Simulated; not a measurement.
# F12Ag2Pd2, LDA: a self-consistent calculation at fixed positions

Program: an electronic-structure code (development build), plane waves with its own PAW datasets. The cell is a slab in vacuum. It was generated, and needn't be a real material.

## Input

Lengths are in Å, energies in eV and positions fractional. Keys for the starting density, mixing and convergence are left out.

```yaml
crystal:
  lattice:
    - [4.976544, 0.0, 0.0]
    - [-2.41843, 4.381938, 0.0]
    - [0.0, 0.0, 25.17555271]
  atoms:
    - { symbol: F, position: [0.338678, 0.970072, 0.33781437] }
    - { symbol: F, position: [0.38495, 0.315033, 0.61223462] }
    - { symbol: F, position: [0.929676, 0.576782, 0.42545549] }
    - { symbol: F, position: [0.785595, 0.708229, 0.52483568] }
    - { symbol: Ag, position: [0.35929, 0.644135, 0.47402552] }
    - { symbol: F, position: [0.658056, 0.967396, 0.42444066] }
    - { symbol: F, position: [0.063248, 0.308012, 0.52620224] }
    - { symbol: Ag, position: [0.695912, 0.296937, 0.66237087] }
    - { symbol: F, position: [0.328466, 0.271296, 0.42560253] }
    - { symbol: F, position: [0.388194, 0.99978, 0.52342875] }
    - { symbol: F, position: [0.954696, 0.283787, 0.33762913] }
    - { symbol: F, position: [0.762767, 0.992536, 0.61426718] }
    - { symbol: F, position: [0.640465, 0.568042, 0.34131944] }
    - { symbol: F, position: [0.082072, 0.706227, 0.61003486] }
    - { symbol: Pd, position: [0.639225, 0.276974, 0.37963013] }
    - { symbol: Pd, position: [0.077762, 0.004242, 0.56929375] }
kpoints:
  mp_grid: { grid: [4, 4, 1], shift: [0.5, 0.5, 0.0] }
magnetization:
  spin_polarized: false
scf:
  occupations: { method: fermi_dirac }
  lower_state_search: "off"
hamiltonian:
  pseudopotentials: { kind: paw }
  xc: lda
efield:
  axis: 3
  dipole_correction: true
basis:
  ecutwfc: 420
```

## Result

- Free energy: -38112.8387 eV per cell, -2382.0524 eV per atom (its zero depends on the PAW datasets)
- Energy extrapolated to zero smearing: -38112.6795 eV per cell
- Valence electrons: 158
- k-points at the start of the run: 8
- Spin: not polarised

Electrons near each atom are the smooth valence density's integral over a sphere (radii in Å: F 0.96, Ag 1.40, Pd 1.40). The spheres may overlap, only waves up to 11 Å⁻¹ are summed, and the values aren't ionic charges.

| Atom | Electrons |
|---|---|
| F 1 | 6.58 |
| F 2 | 6.71 |
| F 3 | 6.65 |
| F 4 | 6.66 |
| Ag 5 | 17.98 |
| F 6 | 6.66 |
| F 7 | 6.68 |
| Ag 8 | 17.96 |
| F 9 | 6.64 |
| F 10 | 6.64 |
| F 11 | 6.57 |
| F 12 | 6.68 |
| F 13 | 6.67 |
| F 14 | 6.70 |
| Pd 15 | 18.56 |
| Pd 16 | 18.44 |

Long-wave Fourier components of the smooth valence density, as its integral over the cell times exp(-iG·r), in electrons:

| h k l | d, Å | Re | Im |
|---|---|---|---|
| 0 0 1 | 25.176 | -124 | -2.21 |
| 0 0 2 | 12.588 | 47.6 | 1.94 |
| 0 0 3 | 8.392 | 17.8 | 1.08 |
| 0 0 4 | 6.294 | -36.1 | -4.45 |
| 0 0 5 | 5.035 | 14.5 | 5.05 |
| 0 1 0 | 4.382 | 1.18 | -20.4 |
| 1 0 0 | 4.357 | -9.59 | 9.16 |
| 0 1 1 | 4.317 | -0.52 | 16.1 |
| 0 1 -1 | 4.317 | -4.41 | 0.77 |
| 1 -1 0 | 4.298 | -10.9 | -15.8 |
| 1 0 1 | 4.293 | 4.03 | 11.5 |
| 1 0 -1 | 4.293 | 6.80 | -10.5 |
| 1 -1 1 | 4.237 | 7.18 | 11.7 |
| 1 -1 -1 | 4.237 | -0.49 | 2.64 |

This state isn't known to be the ground state.
